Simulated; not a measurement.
# S3Ta3N3, PBE with spin-orbit coupling: a self-consistent calculation at fixed positions

Program: an electronic-structure code (development build), plane waves with its own PAW datasets. The cell is a known structure type with other elements put in, at an estimated volume. It was generated, and needn't be a real material.

## Input

Lengths are in Å, energies in eV and positions fractional. Keys for the starting density, mixing and convergence are left out.

```yaml
crystal:
  lattice:
    - [8.283038, 0.0, 0.0]
    - [-4.141519, 7.173326, 0.0]
    - [0.0, 0.0, 4.577767]
  atoms:
    - { symbol: S, position: [0.0, 0.0, 0.5] }
    - { symbol: Ta, position: [0.0, 0.0, 0.0] }
    - { symbol: S, position: [0.3333, 0.6667, 0.5] }
    - { symbol: S, position: [0.6666, 0.3333, 0.5] }
    - { symbol: Ta, position: [0.3333, 0.6667, 0.0] }
    - { symbol: Ta, position: [0.6666, 0.3333, 0.0] }
    - { symbol: "N", position: [0.5, 0.0, 0.0] }
    - { symbol: "N", position: [0.5, 0.5, 0.0] }
    - { symbol: "N", position: [0.0, 0.5, 0.0] }
kpoints:
  mp_grid: { grid: [3, 3, 4], shift: [0.0, 0.0, 0.5] }
magnetization:
  noncollinear: true
  spin_orbit: true
scf:
  occupations: { method: fermi_dirac, width: 0.0299 }
hamiltonian:
  pseudopotentials: { kind: paw_fr }
  xc: pbe
basis:
  ecutwfc: 420
```

## Result

- Free energy: -33712.0352 eV per cell, -3745.7817 eV per atom (its zero depends on the PAW datasets)
- Energy extrapolated to zero smearing: -33712.0120 eV per cell
- Valence electrons: 72
- k-points at the start of the run: 8
- Spin: spinor wavefunctions, with every site's spin moment under 0.01 μB

Electrons near each atom are the smooth valence density's integral over a sphere (radii in Å: S 1.32, Ta 1.40, N 1.02). The spheres may overlap, only waves up to 11 Å⁻¹ are summed, and the values aren't ionic charges.

| Atom | Electrons |
|---|---|
| S 1 | 5.51 |
| Ta 2 | 10.91 |
| S 3 | 5.48 |
| S 4 | 5.48 |
| Ta 5 | 10.94 |
| Ta 6 | 10.94 |
| N 7 | 4.37 |
| N 8 | 4.37 |
| N 9 | 4.37 |

Long-wave Fourier components of the smooth valence density, as its integral over the cell times exp(-iG·r), in electrons:

| h k l | d, Å | Re | Im |
|---|---|---|---|
| 0 1 0 | 7.173 | -4.79 | 0.00 |
| 1 0 0 | 7.173 | -4.80 | -0.01 |
| 1 -1 0 | 7.173 | -4.80 | -0.01 |
| 0 0 1 | 4.578 | 27.3 | 0.00 |
| 1 1 0 | 4.141 | 33.2 | 0.01 |
| 1 -2 0 | 4.141 | 33.2 | 0.01 |
| 2 -1 0 | 4.141 | 33.2 | 0.02 |
| 0 1 1 | 3.859 | -3.98 | 0.00 |
| 0 1 -1 | 3.859 | -3.98 | 0.00 |
| 1 0 1 | 3.859 | -3.99 | 0.00 |
| 1 0 -1 | 3.859 | -3.99 | 0.00 |
| 1 -1 1 | 3.859 | -3.99 | 0.00 |
| 1 -1 -1 | 3.859 | -3.99 | 0.00 |
| 0 2 0 | 3.587 | 11.5 | 0.00 |

A later search on this cell and these settings reached a state 108 meV per atom lower, so the state above isn't the ground state.
